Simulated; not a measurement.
# Se6Ga4, r2SCAN: a self-consistent calculation at fixed positions

Program: an electronic-structure code (development build), plane waves with its own PAW datasets. The cell is a known structure type with other elements put in, at an estimated volume. It was generated, and needn't be a real material.

## Input

Lengths are in Å, energies in eV and positions fractional. Keys for the starting density, mixing and convergence are left out.

```yaml
crystal:
  lattice:
    - [0.0, 6.870385, 0.0]
    - [5.96182, -3.435193, 0.0]
    - [3.859891, 0.0, -6.398626]
  atoms:
    - { symbol: Se, position: [0.75, 0.3334, 0.0] }
    - { symbol: Se, position: [0.5834, 0.3334, 0.5] }
    - { symbol: Se, position: [0.0833, 0.0, 0.0] }
    - { symbol: Se, position: [0.9167, 0.0, 0.5] }
    - { symbol: Se, position: [0.4166, 0.6666, 0.0] }
    - { symbol: Se, position: [0.25, 0.6666, 0.5] }
    - { symbol: Ga, position: [0.4583, 0.0832, 0.875] }
    - { symbol: Ga, position: [0.6249, 0.0832, 0.375] }
    - { symbol: Ga, position: [0.125, 0.4166, 0.875] }
    - { symbol: Ga, position: [0.2916, 0.4166, 0.375] }
kpoints:
  mp_grid: { grid: [3, 4, 3], shift: [0.0, 0.0, 0.0] }
magnetization:
  spin_polarized: false
scf:
  occupations: { method: fermi_dirac }
  lower_state_search: "off"
hamiltonian:
  pseudopotentials: { kind: paw }
  xc: r2scan
basis:
  ecutwfc: 500
```

## Result

- Free energy: -48036.3547 eV per cell, -4803.6355 eV per atom (its zero depends on the PAW datasets)
- Energy extrapolated to zero smearing: -48036.3537 eV per cell
- Valence electrons: 148
- k-points at the start of the run: 19
- Spin: not polarised

Electrons near each atom are the smooth valence density's integral over a sphere (radii in Å: Se 1.40, Ga 1.40). The spheres may overlap, only waves up to 11 Å⁻¹ are summed, and the values aren't ionic charges.

| Atom | Electrons |
|---|---|
| Se 1 | 15.13 |
| Se 2 | 15.13 |
| Se 3 | 14.99 |
| Se 4 | 14.99 |
| Se 5 | 15.11 |
| Se 6 | 15.11 |
| Ga 7 | 12.10 |
| Ga 8 | 12.10 |
| Ga 9 | 12.10 |
| Ga 10 | 12.10 |

Long-wave Fourier components of the smooth valence density, as its integral over the cell times exp(-iG·r), in electrons:

| h k l | d, Å | Re | Im |
|---|---|---|---|
| 1 0 0 | 5.700 | -13.6 | -13.9 |
| 1 -1 0 | 5.700 | -13.6 | 13.9 |
| 0 1 0 | 5.105 | 0.30 | -22.1 |
| 1 -1 -1 | 5.039 | -11.0 | -0.17 |
| 1 0 1 | 5.039 | 11.0 | -0.17 |
| 1 0 -1 | 3.752 | -0.02 | -9.96 |
| 1 -1 1 | 3.752 | 0.02 | -9.96 |
| 0 1 2 | 3.706 | 19.7 | -0.01 |
| 1 1 1 | 3.440 | -0.01 | -54.8 |
| 1 -2 -1 | 3.440 | 0.01 | -54.8 |
| 2 -1 0 | 3.435 | 54.8 | 0.00 |
| 1 -1 -2 | 3.213 | 11.2 | 11.3 |
| 1 0 2 | 3.213 | 11.2 | -11.3 |
| 0 0 2 | 3.199 | 68.1 | 37.4 |

This state isn't known to be the ground state.
